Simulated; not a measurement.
# B3O6, r2SCAN: a self-consistent calculation at fixed positions

Program: an electronic-structure code (development build), plane waves with its own PAW datasets. The cell is a known structure type with other elements put in, then strained and with its atoms displaced. It was generated, and needn't be a real material.

## Input

Lengths are in Å, energies in eV and positions fractional. Keys for the starting density, mixing and convergence are left out.

```yaml
crystal:
  lattice:
    - [4.252341, 0.101482, -0.051258]
    - [-2.038284, 3.60188, -0.083097]
    - [-0.05639, -0.138116, 4.71171]
  atoms:
    - { symbol: B, position: [0.470147, 0.001942, 0.331781] }
    - { symbol: B, position: [0.011705, 0.488187, 0.664929] }
    - { symbol: B, position: [0.523025, 0.536379, 0.995292] }
    - { symbol: O, position: [0.425433, 0.255972, 0.203671] }
    - { symbol: O, position: [0.724981, 0.135701, 0.54963] }
    - { symbol: O, position: [0.861926, 0.579829, 0.88692] }
    - { symbol: O, position: [0.278032, 0.417589, 0.791987] }
    - { symbol: O, position: [0.138144, 0.71533, 0.458351] }
    - { symbol: O, position: [0.588841, 0.845762, 0.117725] }
kpoints:
  mp_grid: { grid: [5, 5, 4], shift: [0.5, 0.0, 0.5] }
magnetization:
  spin_polarized: false
scf:
  occupations: { method: cold, width: 0.0113 }
  lower_state_search: "off"
hamiltonian:
  pseudopotentials: { kind: paw }
  xc: r2scan
basis:
  ecutwfc: 500
```

## Result

- Free energy: -3878.5632 eV per cell, -430.9515 eV per atom (its zero depends on the PAW datasets)
- Energy extrapolated to zero smearing: -3878.5632 eV per cell
- Valence electrons: 45
- k-points at the start of the run: 50
- Spin: not polarised

Electrons near each atom are the smooth valence density's integral over a sphere (radii in Å: B 1.15, O 0.95). The spheres may overlap, only waves up to 11 Å⁻¹ are summed, and the values aren't ionic charges.

| Atom | Electrons |
|---|---|
| B 1 | 6.11 |
| B 2 | 6.18 |
| B 3 | 6.53 |
| O 4 | 5.97 |
| O 5 | 5.91 |
| O 6 | 5.90 |
| O 7 | 6.03 |
| O 8 | 5.95 |
| O 9 | 6.06 |

Long-wave Fourier components of the smooth valence density, as its integral over the cell times exp(-iG·r), in electrons:

| h k l | d, Å | Re | Im |
|---|---|---|---|
| 0 0 1 | 4.705 | 0.68 | 0.20 |
| 1 0 0 | 3.747 | -5.33 | 0.20 |
| 0 1 0 | 3.645 | -5.24 | 0.39 |
| 1 -1 0 | 3.598 | -5.53 | -0.03 |
| 1 0 -1 | 3.004 | -4.63 | -6.43 |
| 0 1 -1 | 2.966 | -6.16 | 10.3 |
| 1 -1 1 | 2.872 | 7.15 | -0.16 |
| 1 0 1 | 2.863 | -5.68 | 10.1 |
| 1 -1 -1 | 2.844 | 12.5 | -0.44 |
| 0 1 1 | 2.803 | -3.73 | -6.55 |
| 0 0 2 | 2.352 | 0.78 | -0.51 |
| 1 1 0 | 2.153 | -5.14 | 8.68 |
| 2 -1 0 | 2.124 | -5.11 | -7.69 |
| 1 -2 0 | 2.068 | -2.93 | 7.26 |

This state isn't known to be the ground state.
